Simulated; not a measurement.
# Br8V2, PBE: a self-consistent calculation at fixed positions

Program: an electronic-structure code (development build), plane waves with its own PAW datasets. The cell is a known structure type with other elements put in, at an estimated volume. It was generated, and needn't be a real material.

## Input

Lengths are in Å, energies in eV and positions fractional. Keys for the starting density, mixing and convergence are left out.

```yaml
crystal:
  lattice:
    - [0.0, 7.192848, 0.0]
    - [4.13429, -3.596424, 4.663301]
    - [4.446947, 3.596424, -4.663301]
  atoms:
    - { symbol: Br, position: [0.66734, 0.19182, 0.85714] }
    - { symbol: Br, position: [0.33266, 0.80818, 0.14286] }
    - { symbol: Br, position: [0.26673, 0.7441, 0.69806] }
    - { symbol: Br, position: [0.22069, 0.2559, 0.30194] }
    - { symbol: Br, position: [0.73327, 0.2559, 0.30194] }
    - { symbol: Br, position: [0.77931, 0.7441, 0.69806] }
    - { symbol: Br, position: [0.2132, 0.24133, 0.81493] }
    - { symbol: Br, position: [0.7868, 0.75867, 0.18507] }
    - { symbol: V, position: [0.22198, 0.0, 0.0] }
    - { symbol: V, position: [0.77802, 0.0, 0.0] }
kpoints:
  mp_grid: { grid: [3, 3, 3], shift: [0.0, 0.5, 0.5] }
magnetization:
  spin_polarized: false
scf:
  occupations: { method: fermi_dirac }
  lower_state_search: "off"
hamiltonian:
  pseudopotentials: { kind: paw }
  xc: pbe
basis:
  ecutwfc: 420
```

## Result

- Free energy: -28097.2292 eV per cell, -2809.7229 eV per atom (its zero depends on the PAW datasets)
- Energy extrapolated to zero smearing: -28097.1687 eV per cell
- Valence electrons: 82
- k-points at the start of the run: 10
- Spin: not polarised

Electrons near each atom are the smooth valence density's integral over a sphere (radii in Å: Br 1.40, V 1.40). The spheres may overlap, only waves up to 11 Å⁻¹ are summed, and the values aren't ionic charges.

| Atom | Electrons |
|---|---|
| Br 1 | 6.09 |
| Br 2 | 6.09 |
| Br 3 | 6.03 |
| Br 4 | 6.03 |
| Br 5 | 6.03 |
| Br 6 | 6.03 |
| Br 7 | 6.04 |
| Br 8 | 6.04 |
| V 9 | 12.11 |
| V 10 | 12.11 |

Long-wave Fourier components of the smooth valence density, as its integral over the cell times exp(-iG·r), in electrons:

| h k l | d, Å | Re | Im |
|---|---|---|---|
| 0 0 1 | 6.421 | 27.2 | 0.00 |
| 0 1 0 | 6.210 | 26.6 | 0.00 |
| 1 0 0 | 5.696 | 1.84 | 0.00 |
| 1 -1 1 | 5.696 | 1.84 | 0.00 |
| 1 0 1 | 5.511 | 3.58 | 0.00 |
| 1 -1 0 | 5.511 | 3.58 | 0.00 |
| 0 1 -1 | 4.663 | 25.8 | 0.00 |
| 0 1 1 | 4.288 | 19.8 | 0.00 |
| 1 0 -1 | 3.598 | -0.26 | 0.00 |
| 1 -1 2 | 3.598 | -0.26 | 0.00 |
| 2 -1 1 | 3.596 | -17.1 | 0.00 |
| 1 1 0 | 3.523 | 0.88 | 0.00 |
| 1 -2 1 | 3.523 | 0.88 | 0.00 |
| 1 0 2 | 3.460 | 1.34 | 0.00 |

This state isn't known to be the ground state.
